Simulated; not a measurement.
# O2Sb2Tl, HSE06: a self-consistent calculation at fixed positions

Program: an electronic-structure code (development build), plane waves with its own PAW datasets. The cell is a known structure type with other elements put in, at an estimated volume. It was generated, and needn't be a real material.

## Input

Lengths are in Å, energies in eV and positions fractional. Keys for the starting density, mixing and convergence are left out.

```yaml
crystal:
  lattice:
    - [0.0, 3.880138, 0.0]
    - [3.880138, 0.0, 0.0]
    - [1.940069, 1.940069, -6.140504]
  atoms:
    - { symbol: O, position: [0.25, 0.75, 0.5] }
    - { symbol: O, position: [0.75, 0.25, 0.5] }
    - { symbol: Sb, position: [0.33996, 0.33996, 0.32008] }
    - { symbol: Sb, position: [0.66004, 0.66004, 0.67992] }
    - { symbol: Tl, position: [0.0, 0.0, 0.0] }
kpoints:
  mp_grid: { grid: [3, 3, 2], shift: [0, 0, 0] }
magnetization:
  spin_polarized: false
scf:
  occupations: { method: fermi_dirac, width: 0.1168 }
hamiltonian:
  pseudopotentials: { kind: paw }
  xc: hse06
basis:
  ecutwfc: 420
```

## Result

The hybrid ran on the mesh above. Its free energy and density were then corrected to a 5×5×3 mesh, by adding the change that a PBE run showed between the two meshes.

- Free energy: -25555.9599 eV per cell, -5111.1920 eV per atom (its zero depends on the PAW datasets)
- Valence electrons: 55
- k-points at the start of the run: 8
- Spin: not polarised

Electrons near each atom are the smooth valence density's integral over a sphere (radii in Å: O 0.95, Sb 1.40, Tl 1.40). The spheres may overlap, only waves up to 11 Å⁻¹ are summed, and the values aren't ionic charges.

| Atom | Electrons |
|---|---|
| O 1 | 5.71 |
| O 2 | 5.71 |
| Sb 3 | 12.96 |
| Sb 4 | 12.96 |
| Tl 5 | 11.28 |

Long-wave Fourier components of the smooth valence density, as its integral over the cell times exp(-iG·r), in electrons:

| h k l | d, Å | Re | Im |
|---|---|---|---|
| 0 0 1 | 6.141 | -11.0 | 0.00 |
| 0 1 0 | 3.700 | -2.56 | 0.00 |
| 0 1 1 | 3.700 | -2.56 | 0.00 |
| 1 0 0 | 3.700 | -2.56 | 0.00 |
| 1 0 1 | 3.700 | -2.56 | 0.00 |
| 0 0 2 | 3.070 | 4.51 | 0.00 |
| 0 1 2 | 2.816 | 22.9 | 0.00 |
| 0 1 -1 | 2.816 | 22.9 | 0.00 |
| 1 0 2 | 2.816 | 22.9 | 0.00 |
| 1 0 -1 | 2.816 | 22.9 | 0.00 |
| 1 1 1 | 2.744 | 14.1 | 0.00 |
| 1 -1 0 | 2.744 | 14.1 | 0.00 |
| 1 1 0 | 2.505 | 7.04 | 0.00 |
| 1 1 2 | 2.505 | 7.02 | 0.00 |

This state isn't known to be the ground state.
